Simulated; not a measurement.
# CuF3, PBE: a self-consistent calculation at fixed positions

Program: an electronic-structure code (development build), plane waves with its own PAW datasets. The cell is a known structure type with other elements put in, at an estimated volume. It was generated, and needn't be a real material.

## Input

Lengths are in Å, energies in eV and positions fractional. Keys for the starting density, mixing and convergence are left out.

```yaml
crystal:
  lattice:
    - [3.69976486, 0.0, 0.0]
    - [0.0, 3.69976486, 0.0]
    - [0.0, 0.0, 3.69976486]
  atoms:
    - { symbol: Cu, position: [0.0, 0.0, 0.0], spin: 2.0 }
    - { symbol: F, position: [0.5, 0.0, 0.0] }
    - { symbol: F, position: [0.0, 0.5, 0.0] }
    - { symbol: F, position: [0.0, 0.0, 0.5] }
kpoints:
  mp_grid: { grid: [5, 5, 5], shift: [0.5, 0.5, 0.5] }
magnetization:
  spin_polarized: true
scf:
  occupations: { method: gaussian, width: 0.0177 }
hamiltonian:
  pseudopotentials: { kind: paw }
  xc: pbe
basis:
  ecutwfc: 420
```

## Result

- Free energy: -9047.1654 eV per cell, -2261.7913 eV per atom (its zero depends on the PAW datasets)
- Energy extrapolated to zero smearing: -9047.1649 eV per cell
- Valence electrons: 40
- k-points at the start of the run: 10
- Spin: collinear
- Total spin moment of the cell: about 0.1 μB

Electrons near each atom are the smooth valence density's integral over a sphere (radii in Å: Cu 1.40, F 0.96). The spheres may overlap, only waves up to 11 Å⁻¹ are summed, and the values aren't ionic charges. The spin moments are the program's own, from other spheres that don't overlap.

| Atom | Electrons | Spin moment, μB |
|---|---|---|
| Cu 1 | 19.95 | 0.05 |
| F 2 | 6.71 | 0.01 |
| F 3 | 6.71 | 0.01 |
| F 4 | 6.71 | 0.01 |

Long-wave Fourier components of the smooth valence density, as its integral over the cell times exp(-iG·r), in electrons:

| h k l | d, Å | Re | Im |
|---|---|---|---|
| 0 0 1 | 3.700 | 21.3 | 0.00 |
| 0 1 0 | 3.700 | 21.3 | 0.00 |
| 1 0 0 | 3.700 | 21.3 | 0.00 |
| 0 1 1 | 2.616 | 8.31 | 0.00 |
| 0 1 -1 | 2.616 | 8.31 | 0.00 |
| 1 0 1 | 2.616 | 8.31 | 0.00 |
| 1 0 -1 | 2.616 | 8.31 | 0.00 |
| 1 1 0 | 2.616 | 8.31 | 0.00 |
| 1 -1 0 | 2.616 | 8.31 | 0.00 |
| 1 1 1 | 2.136 | -0.86 | 0.00 |
| 1 1 -1 | 2.136 | -0.86 | 0.00 |
| 1 -1 1 | 2.136 | -0.86 | 0.00 |
| 1 -1 -1 | 2.136 | -0.86 | 0.00 |
| 0 0 2 | 1.850 | 21.5 | 0.00 |

This state isn't known to be the ground state.
